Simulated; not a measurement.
# La4B4Al8Ru7, PBE: a self-consistent calculation at fixed positions

Program: an electronic-structure code (development build), plane waves with its own PAW datasets. The cell is a crystal's, with a point defect. It was generated, and needn't be a real material.

## Input

Lengths are in Å, energies in eV and positions fractional. Keys for the starting density, mixing and convergence are left out.

```yaml
crystal:
  lattice:
    - [8.606941, 0.007457, 0.014551]
    - [0.007457, 8.55608, 0.01779]
    - [0.009782, 0.01196, 5.77155]
  atoms:
    - { symbol: La, position: [0.981232, 0.980367, 0.567681] }
    - { symbol: La, position: [0.001117, 0.508839, 0.504526] }
    - { symbol: La, position: [0.521725, 0.008019, 0.476171] }
    - { symbol: La, position: [0.481273, 0.499722, 0.477921] }
    - { symbol: B, position: [0.993701, 0.996143, 0.998074] }
    - { symbol: B, position: [0.006288, 0.491005, 0.02202] }
    - { symbol: B, position: [0.506214, 0.993039, 0.9568] }
    - { symbol: B, position: [0.538011, 0.494619, 0.022456] }
    - { symbol: Al, position: [0.245512, 0.233283, 0.272438] }
    - { symbol: Al, position: [0.265647, 0.775897, 0.269331] }
    - { symbol: Al, position: [0.74276, 0.282703, 0.219311] }
    - { symbol: Al, position: [0.741807, 0.752037, 0.231282] }
    - { symbol: Al, position: [0.269052, 0.262345, 0.741166] }
    - { symbol: Al, position: [0.259176, 0.745729, 0.734889] }
    - { symbol: Al, position: [0.743907, 0.252517, 0.735631] }
    - { symbol: Al, position: [0.73554, 0.769752, 0.742394] }
    - { symbol: Ru, position: [0.977977, 0.267173, 0.004347] }
    - { symbol: Ru, position: [0.994563, 0.73723, 0.030265] }
    - { symbol: Ru, position: [0.514356, 0.247594, 0.995251] }
    - { symbol: Ru, position: [0.496941, 0.727129, 0.993452] }
    - { symbol: Ru, position: [0.241488, 0.998433, 0.005231] }
    - { symbol: Ru, position: [0.726984, 0.984346, 0.026765] }
    - { symbol: Ru, position: [0.751963, 0.493912, 0.983461] }
kpoints:
  mp_grid: { grid: [2, 2, 3], shift: [0.0, 0.0, 0.5] }
magnetization:
  spin_polarized: false
scf:
  occupations: { method: fermi_dirac, width: 0.0779 }
  lower_state_search: "off"
hamiltonian:
  pseudopotentials: { kind: paw }
  xc: pbe
basis:
  ecutwfc: 420
```

## Result

- Free energy: -71081.9058 eV per cell, -3090.5176 eV per atom (its zero depends on the PAW datasets)
- Energy extrapolated to zero smearing: -71081.7803 eV per cell
- Valence electrons: 192
- k-points at the start of the run: 8
- Spin: not polarised

Electrons near each atom are the smooth valence density's integral over a sphere (radii in Å: La 1.40, B 1.15, Al 1.40, Ru 1.40). The spheres may overlap, only waves up to 11 Å⁻¹ are summed, and the values aren't ionic charges.

| Atom | Electrons |
|---|---|
| La 1 | 8.25 |
| La 2 | 8.17 |
| La 3 | 8.24 |
| La 4 | 8.22 |
| B 5 | 2.81 |
| B 6 | 3.01 |
| B 7 | 3.01 |
| B 8 | 3.31 |
| Al 9 | 2.05 |
| Al 10 | 2.23 |
| Al 11 | 2.72 |
| Al 12 | 2.55 |
| Al 13 | 2.03 |
| Al 14 | 2.11 |
| Al 15 | 2.34 |
| Al 16 | 2.32 |
| Ru 17 | 15.42 |
| Ru 18 | 15.24 |
| Ru 19 | 15.40 |
| Ru 20 | 15.39 |
| Ru 21 | 15.24 |
| Ru 22 | 15.51 |
| Ru 23 | 15.71 |

Long-wave Fourier components of the smooth valence density, as its integral over the cell times exp(-iG·r), in electrons:

| h k l | d, Å | Re | Im |
|---|---|---|---|
| 1 0 0 | 8.607 | -2.31 | 20.5 |
| 0 1 0 | 8.556 | 10.3 | 2.11 |
| 1 1 0 | 6.073 | -0.14 | -10.4 |
| 1 -1 0 | 6.063 | -4.64 | -13.7 |
| 0 0 1 | 5.771 | 74.4 | -2.07 |
| 1 0 1 | 4.801 | -0.49 | 17.4 |
| 0 1 1 | 4.794 | 10.9 | -0.46 |
| 1 0 -1 | 4.786 | -0.91 | 15.6 |
| 0 1 -1 | 4.776 | 7.28 | -0.33 |
| 2 0 0 | 4.303 | 34.6 | -1.94 |
| 0 2 0 | 4.278 | 11.1 | 2.62 |
| 1 1 1 | 4.195 | 4.28 | -13.8 |
| 1 -1 -1 | 4.181 | -3.59 | -15.7 |
| 1 -1 1 | 4.179 | -3.20 | -11.3 |

This state isn't known to be the ground state.
